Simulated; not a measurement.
# O6Br2Fe2Ce4, r2SCAN: a self-consistent calculation at fixed positions

Program: an electronic-structure code (development build), plane waves with its own PAW datasets. The cell is a known structure type with other elements put in, at an estimated volume. It was generated, and needn't be a real material.

## Input

Lengths are in Å, energies in eV and positions fractional. Keys for the starting density, mixing and convergence are left out.

```yaml
crystal:
  lattice:
    - [3.902949, 0.0, 0.0]
    - [0.0, 3.902949, 0.0]
    - [0.0, 0.0, 15.044628]
  atoms:
    - { symbol: O, position: [0.75, 0.25, 0.21771] }
    - { symbol: O, position: [0.25, 0.75, 0.21771] }
    - { symbol: O, position: [0.25, 0.75, 0.78229] }
    - { symbol: O, position: [0.75, 0.25, 0.78229] }
    - { symbol: Br, position: [0.75, 0.75, 0.4158] }
    - { symbol: Br, position: [0.25, 0.25, 0.5842] }
    - { symbol: Fe, position: [0.75, 0.75, 0.19566] }
    - { symbol: Fe, position: [0.25, 0.25, 0.80434] }
    - { symbol: Ce, position: [0.25, 0.25, 0.3252] }
    - { symbol: Ce, position: [0.75, 0.75, 0.6748] }
    - { symbol: O, position: [0.75, 0.75, 0.0707] }
    - { symbol: O, position: [0.25, 0.25, 0.9293] }
    - { symbol: Ce, position: [0.25, 0.25, 0.091] }
    - { symbol: Ce, position: [0.75, 0.75, 0.909] }
kpoints:
  mp_grid: { grid: [5, 5, 2], shift: [0.5, 0.5, 0.0] }
magnetization:
  spin_polarized: false
scf:
  occupations: { method: fermi_dirac }
  lower_state_search: standard
hamiltonian:
  pseudopotentials: { kind: paw }
  xc: r2scan
basis:
  ecutwfc: 500
```

## Result

- Free energy: -44343.6265 eV per cell, -3167.4019 eV per atom (its zero depends on the PAW datasets)
- Energy extrapolated to zero smearing: -44343.1915 eV per cell
- Valence electrons: 130
- k-points at the start of the run: 12
- Spin: not polarised

Electrons near each atom are the smooth valence density's integral over a sphere (radii in Å: O 0.95, Br 1.40, Fe 1.40, Ce 1.40). The spheres may overlap, only waves up to 11 Å⁻¹ are summed, and the values aren't ionic charges.

| Atom | Electrons |
|---|---|
| O 1 | 5.73 |
| O 2 | 5.73 |
| O 3 | 5.73 |
| O 4 | 5.73 |
| Br 5 | 6.19 |
| Br 6 | 6.19 |
| Fe 7 | 16.52 |
| Fe 8 | 16.52 |
| Ce 9 | 9.32 |
| Ce 10 | 9.32 |
| O 11 | 5.68 |
| O 12 | 5.68 |
| Ce 13 | 9.27 |
| Ce 14 | 9.27 |

Long-wave Fourier components of the smooth valence density, as its integral over the cell times exp(-iG·r), in electrons:

| h k l | d, Å | Re | Im |
|---|---|---|---|
| 0 0 1 | 15.045 | 23.3 | 0.00 |
| 0 0 2 | 7.522 | -34.8 | 0.00 |
| 0 0 3 | 5.015 | -19.9 | 0.00 |
| 0 1 1 | 3.778 | 14.3 | 0.00 |
| 0 1 -1 | 3.778 | -14.3 | 0.00 |
| 1 0 1 | 3.778 | 14.3 | 0.00 |
| 1 0 -1 | 3.778 | -14.3 | 0.00 |
| 0 0 4 | 3.761 | 0.75 | 0.00 |
| 0 1 2 | 3.464 | 15.6 | 0.00 |
| 0 1 -2 | 3.464 | -15.6 | 0.00 |
| 1 0 2 | 3.464 | 15.6 | 0.00 |
| 1 0 -2 | 3.464 | -15.6 | 0.00 |
| 0 1 3 | 3.080 | -4.98 | 0.00 |
| 0 1 -3 | 3.080 | 4.98 | 0.00 |

This state isn't known to be the ground state.
